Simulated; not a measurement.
# Si2Se4, r2SCANh: a self-consistent calculation at fixed positions

Program: an electronic-structure code (development build), plane waves with its own PAW datasets. The cell is a known structure type with other elements put in, at an estimated volume. It was generated, and needn't be a real material.

## Input

Lengths are in Å, energies in eV and positions fractional. Keys for the starting density, mixing and convergence are left out.

```yaml
crystal:
  lattice:
    - [3.516468, 3.070378, 0.0]
    - [3.516468, -3.070378, 0.0]
    - [0.0, 0.0, -9.860191]
  atoms:
    - { symbol: Si, position: [0.0, 0.0, 0.5] }
    - { symbol: Si, position: [0.5, 0.5, 0.0] }
    - { symbol: Se, position: [0.2, 0.8, 0.8719] }
    - { symbol: Se, position: [0.3, 0.7, 0.3719] }
    - { symbol: Se, position: [0.8, 0.2, 0.1281] }
    - { symbol: Se, position: [0.7, 0.3, 0.6281] }
kpoints:
  mp_grid: { grid: [3, 3, 1], shift: [0, 0, 0] }
magnetization:
  spin_polarized: false
scf:
  occupations: { method: fermi_dirac, width: 0.0248 }
hamiltonian:
  pseudopotentials: { kind: paw }
  xc: r2scanh
basis:
  ecutwfc: 500
```

## Result

The hybrid ran on the mesh above. Its free energy and density were then corrected to a 4×4×2 mesh, by adding the change that an r2SCAN run showed between the two meshes.

- Free energy: -23186.8415 eV per cell, -3864.4736 eV per atom (its zero depends on the PAW datasets)
- Valence electrons: 72
- k-points at the start of the run: 4
- Spin: not polarised

Electrons near each atom are the smooth valence density's integral over a sphere (radii in Å: Si 1.40, Se 1.40). The spheres may overlap, only waves up to 11 Å⁻¹ are summed, and the values aren't ionic charges.

| Atom | Electrons |
|---|---|
| Si 1 | 3.06 |
| Si 2 | 3.06 |
| Se 3 | 14.88 |
| Se 4 | 14.88 |
| Se 5 | 14.88 |
| Se 6 | 14.88 |

Long-wave Fourier components of the smooth valence density, as the integral over the cell of the density times exp(-iG·r), in electrons:

| h k l | d, Å | Re | Im |
|---|---|---|---|
| 0 0 2 | 4.930 | 2.49 | 0.00 |
| 0 1 1 | 4.188 | 7.38 | 0.00 |
| 0 1 -1 | 4.188 | 7.38 | 0.00 |
| 1 0 1 | 4.188 | 7.38 | 0.00 |
| 1 0 -1 | 4.188 | 7.38 | 0.00 |
| 1 1 0 | 3.517 | 50.1 | 0.00 |
| 0 1 2 | 3.373 | -44.5 | 0.00 |
| 0 1 -2 | 3.373 | 44.5 | 0.00 |
| 1 0 2 | 3.373 | 44.5 | 0.00 |
| 1 0 -2 | 3.373 | -44.5 | 0.00 |
| 1 -1 0 | 3.070 | -34.4 | 0.00 |
| 1 -1 1 | 2.932 | 17.5 | 0.00 |
| 1 -1 -1 | 2.932 | -17.5 | 0.00 |
| 1 1 2 | 2.863 | 0.26 | 0.00 |

This state isn't known to be the ground state.
